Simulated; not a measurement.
# Al4O6, r2SCAN: a self-consistent calculation at fixed positions

Program: an electronic-structure code (development build), plane waves with its own PAW datasets. The cell is a crystal's, with a point defect. It was generated, and needn't be a real material.

## Input

Lengths are in Å, energies in eV and positions fractional. Keys for the starting density, mixing and convergence are left out.

```yaml
crystal:
  lattice:
    - [2.34754, 4.121533, 0.110835]
    - [-2.293055, 4.090076, 0.012248]
    - [0.071578, -2.672519, 4.195851]
  atoms:
    - { symbol: Al, position: [0.372914, 0.300874, 0.036558] }
    - { symbol: Al, position: [0.144409, 0.160607, 0.428107] }
    - { symbol: O, position: [0.665666, 0.629484, 0.935464] }
    - { symbol: Al, position: [0.837118, 0.892406, 0.562676] }
    - { symbol: Al, position: [0.937733, 0.579991, 0.781772] }
    - { symbol: O, position: [0.22832, 0.993058, 0.745488] }
    - { symbol: O, position: [0.54065, 0.271244, 0.759544] }
    - { symbol: O, position: [0.069453, 0.45504, 0.231387] }
    - { symbol: O, position: [0.773622, 0.049961, 0.263332] }
    - { symbol: O, position: [0.441666, 0.796344, 0.233441] }
kpoints:
  mp_grid: { grid: [5, 5, 4], shift: [0.5, 0.0, 0.0] }
magnetization:
  spin_polarized: false
scf:
  occupations: { method: fermi_dirac }
  lower_state_search: "off"
hamiltonian:
  pseudopotentials: { kind: paw }
  xc: r2scan
basis:
  ecutwfc: 500
```

## Result

- Free energy: -5563.6468 eV per cell, -556.3647 eV per atom (its zero depends on the PAW datasets)
- Energy extrapolated to zero smearing: -5563.5682 eV per cell
- Valence electrons: 48
- k-points at the start of the run: 51
- Spin: not polarised

Electrons near each atom are the smooth valence density's integral over a sphere (radii in Å: Al 1.40, O 0.95). The spheres may overlap, only waves up to 11 Å⁻¹ are summed, and the values aren't ionic charges.

| Atom | Electrons |
|---|---|
| Al 1 | 5.00 |
| Al 2 | 4.60 |
| O 3 | 5.70 |
| Al 4 | 4.33 |
| Al 5 | 3.98 |
| O 6 | 5.94 |
| O 7 | 5.87 |
| O 8 | 5.91 |
| O 9 | 5.93 |
| O 10 | 5.85 |

Long-wave Fourier components of the smooth valence density, as its integral over the cell times exp(-iG·r), in electrons:

| h k l | d, Å | Re | Im |
|---|---|---|---|
| 0 0 1 | 4.233 | 4.62 | -2.26 |
| 1 0 0 | 3.926 | -4.55 | 1.24 |
| 1 1 -1 | 3.872 | -3.81 | -7.67 |
| 0 1 0 | 3.805 | 2.47 | 0.11 |
| 1 1 0 | 3.495 | -2.69 | -3.89 |
| 0 1 -1 | 3.428 | -9.07 | 1.77 |
| 1 0 -1 | 3.342 | -5.64 | 7.16 |
| 1 0 1 | 2.566 | -0.27 | -1.78 |
| 1 1 -2 | 2.475 | -2.13 | -2.91 |
| 0 1 1 | 2.464 | 0.43 | 3.51 |
| 2 1 -1 | 2.369 | -8.20 | -2.19 |
| 1 2 -1 | 2.344 | -3.26 | 5.88 |
| 1 -1 0 | 2.319 | -2.18 | 0.80 |
| 1 1 1 | 2.189 | 0.37 | -0.48 |

This state isn't known to be the ground state.
